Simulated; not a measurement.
# Hg2La2, PBE: a self-consistent calculation at fixed positions

Program: an electronic-structure code (development build), plane waves with its own PAW datasets. The cell is disordered. It was generated, and needn't be a real material.

## Input

Lengths are in Å, energies in eV and positions fractional. Keys for the starting density, mixing and convergence are left out.

```yaml
crystal:
  lattice:
    - [4.98793, 0.674141, -0.22409]
    - [0.306872, 5.5925, 1.072394]
    - [-0.018491, -0.220046, 4.402417]
  atoms:
    - { symbol: Hg, position: [0.628565, 0.731188, 0.839789] }
    - { symbol: Hg, position: [0.566028, 0.013766, 0.276535] }
    - { symbol: La, position: [0.976264, 0.134037, 0.799766] }
    - { symbol: La, position: [0.213001, 0.614738, 0.35851] }
kpoints:
  mp_grid: { grid: [4, 3, 4], shift: [0.0, 0.5, 0.0] }
magnetization:
  spin_polarized: false
scf:
  occupations: { method: fermi_dirac }
  lower_state_search: "off"
hamiltonian:
  pseudopotentials: { kind: paw }
  xc: pbe
basis:
  ecutwfc: 420
```

## Result

- Free energy: -40127.9752 eV per cell, -10031.9938 eV per atom (its zero depends on the PAW datasets)
- Energy extrapolated to zero smearing: -40127.9016 eV per cell
- Valence electrons: 62
- k-points at the start of the run: 26
- Spin: not polarised

Electrons near each atom are the smooth valence density's integral over a sphere (radii in Å: Hg 1.40, La 1.40). The spheres may overlap, only waves up to 11 Å⁻¹ are summed, and the values aren't ionic charges.

| Atom | Electrons |
|---|---|
| Hg 1 | 18.75 |
| Hg 2 | 18.75 |
| La 3 | 8.21 |
| La 4 | 8.21 |

Long-wave Fourier components of the smooth valence density, as its integral over the cell times exp(-iG·r), in electrons:

| h k l | d, Å | Re | Im |
|---|---|---|---|
| 0 1 0 | 5.549 | 14.5 | 15.0 |
| 1 0 0 | 4.943 | -17.9 | 12.8 |
| 0 0 1 | 4.351 | 3.80 | -1.12 |
| 1 1 0 | 4.088 | -15.6 | -2.96 |
| 0 1 1 | 3.706 | -6.59 | -4.77 |
| 1 0 -1 | 3.407 | 5.01 | -0.48 |
| 1 -1 0 | 3.391 | -3.29 | 19.4 |
| 0 1 -1 | 3.197 | 6.80 | 13.3 |
| 1 0 1 | 3.141 | -8.71 | 14.3 |
| 1 1 1 | 3.046 | 16.8 | -3.64 |
| 1 1 -1 | 2.916 | -21.1 | -14.1 |
| 1 -1 -1 | 2.891 | 13.2 | -20.9 |
| 0 2 0 | 2.775 | 0.21 | -11.7 |
| 1 2 0 | 2.638 | -2.71 | -4.07 |

This state isn't known to be the ground state.
